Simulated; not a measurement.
# Be3Au5, a composed functional: a self-consistent calculation at fixed positions

Program: an electronic-structure code (development build), plane waves with its own PAW datasets. The cell is a known structure type with other elements put in, at an estimated volume. It was generated, and needn't be a real material.

## Input

Lengths are in Å, energies in eV and positions fractional. Keys for the starting density, mixing and convergence are left out.

```yaml
crystal:
  lattice:
    - [3.308116, 0.0, 0.0]
    - [0.0, 3.308116, 0.0]
    - [0.0, 0.0, 11.594122]
  atoms:
    - { symbol: Be, position: [0.5, 0.5, 0.125] }
    - { symbol: Be, position: [0.5, 0.5, 0.875] }
    - { symbol: Au, position: [0.0, 0.0, 0.25] }
    - { symbol: Au, position: [0.0, 0.0, 0.75] }
    - { symbol: Au, position: [0.0, 0.0, 0.0] }
    - { symbol: Au, position: [0.5, 0.5, 0.375] }
    - { symbol: Au, position: [0.5, 0.5, 0.625] }
    - { symbol: Be, position: [0.0, 0.0, 0.5] }
kpoints:
  mp_grid: { grid: [5, 5, 2], shift: [0.0, 0.0, 0.0] }
magnetization:
  spin_polarized: false
scf:
  occupations: { method: fermi_dirac, width: 0.0233 }
  lower_state_search: "off"
hamiltonian:
  pseudopotentials: { kind: paw }
  xc: { exchange: r2scan, correlation: pbe }
basis:
  ecutwfc: 500
```

## Result

- Free energy: -66087.2457 eV per cell, -8260.9057 eV per atom (its zero depends on the PAW datasets)
- Energy extrapolated to zero smearing: -66087.2446 eV per cell
- Valence electrons: 101
- k-points at the start of the run: 12
- Spin: not polarised

Electrons near each atom are the smooth valence density's integral over a sphere (radii in Å: Be 1.31, Au 1.40). The spheres may overlap, only waves up to 11 Å⁻¹ are summed, and the values aren't ionic charges.

| Atom | Electrons |
|---|---|
| Be 1 | 1.41 |
| Be 2 | 1.41 |
| Au 3 | 17.92 |
| Au 4 | 17.92 |
| Au 5 | 17.80 |
| Au 6 | 17.92 |
| Au 7 | 17.92 |
| Be 8 | 1.42 |

Long-wave Fourier components of the smooth valence density, as its integral over the cell times exp(-iG·r), in electrons:

| h k l | d, Å | Re | Im |
|---|---|---|---|
| 0 0 1 | 11.594 | -6.84 | 0.00 |
| 0 0 2 | 5.797 | -15.2 | 0.00 |
| 0 0 3 | 3.865 | 31.9 | 0.00 |
| 0 1 0 | 3.308 | 12.1 | 0.00 |
| 1 0 0 | 3.308 | 12.1 | 0.00 |
| 0 1 1 | 3.181 | 28.5 | 0.00 |
| 0 1 -1 | 3.181 | 28.5 | 0.00 |
| 1 0 1 | 3.181 | 28.5 | 0.00 |
| 1 0 -1 | 3.181 | 28.5 | 0.00 |
| 0 0 4 | 2.898 | 11.0 | 0.00 |
| 0 1 2 | 2.873 | -10.9 | 0.00 |
| 0 1 -2 | 2.873 | -10.9 | 0.00 |
| 1 0 2 | 2.873 | -10.9 | 0.00 |
| 1 0 -2 | 2.873 | -10.9 | 0.00 |

This state isn't known to be the ground state.
